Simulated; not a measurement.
# Pt3S4Eu2, PBE: a self-consistent calculation at fixed positions

Program: an electronic-structure code (development build), plane waves with its own PAW datasets. The cell is a known structure type with other elements put in, then strained and with its atoms displaced. It was generated, and needn't be a real material.

## Input

Lengths are in Å, energies in eV and positions fractional. Keys for the starting density, mixing and convergence are left out.

```yaml
crystal:
  lattice:
    - [-5.273678, -0.012852, 3.089351]
    - [5.267439, 0.012399, 3.078749]
    - [0.012692, 6.583138, 3.083568]
  atoms:
    - { symbol: Pt, position: [0.970607, 0.974831, 0.011134] }
    - { symbol: S, position: [0.71146, 0.021583, 0.233078] }
    - { symbol: S, position: [0.312117, 0.964701, 0.787927] }
    - { symbol: S, position: [0.932122, 0.264245, 0.784874] }
    - { symbol: S, position: [0.017687, 0.702613, 0.242215] }
    - { symbol: Pt, position: [0.992673, 0.502905, 0.010763] }
    - { symbol: Pt, position: [0.562009, 0.039162, 0.990681] }
    - { symbol: Eu, position: [0.660855, 0.696777, 0.653127] }
    - { symbol: Eu, position: [0.332735, 0.322817, 0.346669] }
kpoints:
  mp_grid: { grid: [4, 4, 3], shift: [0.0, 0.5, 0.0] }
magnetization:
  spin_polarized: false
scf:
  occupations: { method: fermi_dirac }
  lower_state_search: "off"
hamiltonian:
  pseudopotentials: { kind: paw }
  xc: pbe
basis:
  ecutwfc: 420
```

## Result

- Free energy: -58699.1989 eV per cell, -6522.1332 eV per atom (its zero depends on the PAW datasets)
- Energy extrapolated to zero smearing: -58698.2524 eV per cell
- Valence electrons: 112
- k-points at the start of the run: 24
- Spin: not polarised

Electrons near each atom are the smooth valence density's integral over a sphere (radii in Å: Pt 1.40, S 1.32, Eu 1.40). The spheres may overlap, only waves up to 11 Å⁻¹ are summed, and the values aren't ionic charges.

| Atom | Electrons |
|---|---|
| Pt 1 | 17.48 |
| S 2 | 5.88 |
| S 3 | 5.56 |
| S 4 | 6.18 |
| S 5 | 5.57 |
| Pt 6 | 17.22 |
| Pt 7 | 17.75 |
| Eu 8 | 14.67 |
| Eu 9 | 14.66 |

Long-wave Fourier components of the smooth valence density, as its integral over the cell times exp(-iG·r), in electrons:

| h k l | d, Å | Re | Im |
|---|---|---|---|
| 0 0 1 | 6.583 | 34.4 | -1.52 |
| 1 -1 0 | 5.271 | 3.37 | 4.05 |
| 1 0 0 | 4.944 | 7.77 | 10.3 |
| 0 1 1 | 4.936 | 8.69 | 0.86 |
| 1 0 1 | 4.935 | 11.3 | 4.72 |
| 0 1 0 | 4.928 | 10.9 | -0.13 |
| 1 -1 -1 | 4.124 | -24.9 | 2.63 |
| 1 -1 1 | 4.105 | -31.3 | -1.65 |
| 1 0 -1 | 3.392 | 30.0 | 10.7 |
| 0 1 2 | 3.389 | 29.7 | -0.42 |
| 1 0 2 | 3.383 | 30.6 | 2.49 |
| 0 1 -1 | 3.381 | 27.7 | -3.78 |
| 0 0 2 | 3.292 | 16.5 | -0.10 |
| 1 1 1 | 3.084 | 20.3 | 9.15 |

This state isn't known to be the ground state.
